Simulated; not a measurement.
# Ag2Ti4S8, PBE: a self-consistent calculation at fixed positions

Program: an electronic-structure code (development build), plane waves with its own PAW datasets. The cell is a known structure type with other elements put in, then strained and with its atoms displaced. It was generated, and needn't be a real material.

## Input

Lengths are in Å, energies in eV and positions fractional. Keys for the starting density, mixing and convergence are left out.

```yaml
crystal:
  lattice:
    - [0.003504, 5.238628, 5.237323]
    - [5.262005, -0.001193, 5.242021]
    - [5.264588, 5.245909, -0.003777]
  atoms:
    - { symbol: Ag, position: [0.128033, 0.121238, 0.11664] }
    - { symbol: Ag, position: [0.863423, 0.885899, 0.875625] }
    - { symbol: Ti, position: [0.500675, 0.491475, 0.492829] }
    - { symbol: Ti, position: [0.983353, 0.50364, 0.507724] }
    - { symbol: Ti, position: [0.510651, 0.483301, 0.000787] }
    - { symbol: Ti, position: [0.509978, 0.018149, 0.494614] }
    - { symbol: S, position: [0.261851, 0.243993, 0.258922] }
    - { symbol: S, position: [0.261282, 0.728356, 0.759129] }
    - { symbol: S, position: [0.242876, 0.247297, 0.734294] }
    - { symbol: S, position: [0.747581, 0.273572, 0.734004] }
    - { symbol: S, position: [0.737909, 0.259325, 0.231341] }
    - { symbol: S, position: [0.729284, 0.755354, 0.751544] }
    - { symbol: S, position: [0.246587, 0.731131, 0.261254] }
    - { symbol: S, position: [0.732207, 0.738737, 0.275444] }
kpoints:
  mp_grid: { grid: [3, 3, 3], shift: [0.0, 0.5, 0.5] }
magnetization:
  spin_polarized: false
scf:
  occupations: { method: fermi_dirac }
  lower_state_search: "off"
hamiltonian:
  pseudopotentials: { kind: paw }
  xc: pbe
basis:
  ecutwfc: 420
```

## Result

- Free energy: -32410.2145 eV per cell, -2315.0153 eV per atom (its zero depends on the PAW datasets)
- Energy extrapolated to zero smearing: -32410.0556 eV per cell
- Valence electrons: 134
- k-points at the start of the run: 14
- Spin: not polarised

Electrons near each atom are the smooth valence density's integral over a sphere (radii in Å: Ag 1.40, Ti 1.40, S 1.32). The spheres may overlap, only waves up to 11 Å⁻¹ are summed, and the values aren't ionic charges.

| Atom | Electrons |
|---|---|
| Ag 1 | 18.31 |
| Ag 2 | 18.27 |
| Ti 3 | 10.66 |
| Ti 4 | 10.70 |
| Ti 5 | 10.74 |
| Ti 6 | 10.72 |
| S 7 | 5.36 |
| S 8 | 5.30 |
| S 9 | 5.43 |
| S 10 | 5.45 |
| S 11 | 5.47 |
| S 12 | 5.40 |
| S 13 | 5.37 |
| S 14 | 5.37 |

Long-wave Fourier components of the smooth valence density, as its integral over the cell times exp(-iG·r), in electrons:

| h k l | d, Å | Re | Im |
|---|---|---|---|
| 0 0 1 | 6.066 | 2.67 | 0.31 |
| 0 1 0 | 6.062 | 2.36 | -3.07 |
| 1 1 1 | 6.060 | -0.15 | -2.24 |
| 1 0 0 | 6.055 | 0.29 | 2.92 |
| 0 1 1 | 5.261 | 2.38 | -0.14 |
| 1 0 1 | 5.243 | -0.61 | 0.73 |
| 1 1 0 | 5.242 | 0.19 | 0.80 |
| 1 1 2 | 3.716 | -28.6 | 0.15 |
| 1 2 1 | 3.714 | -28.8 | -4.07 |
| 1 0 -1 | 3.713 | 28.7 | -2.02 |
| 1 -1 0 | 3.712 | 28.5 | -1.57 |
| 0 1 -1 | 3.710 | 28.8 | -0.75 |
| 2 1 1 | 3.704 | -28.6 | 1.55 |
| 0 1 2 | 3.172 | -33.3 | -1.68 |

This state isn't known to be the ground state.
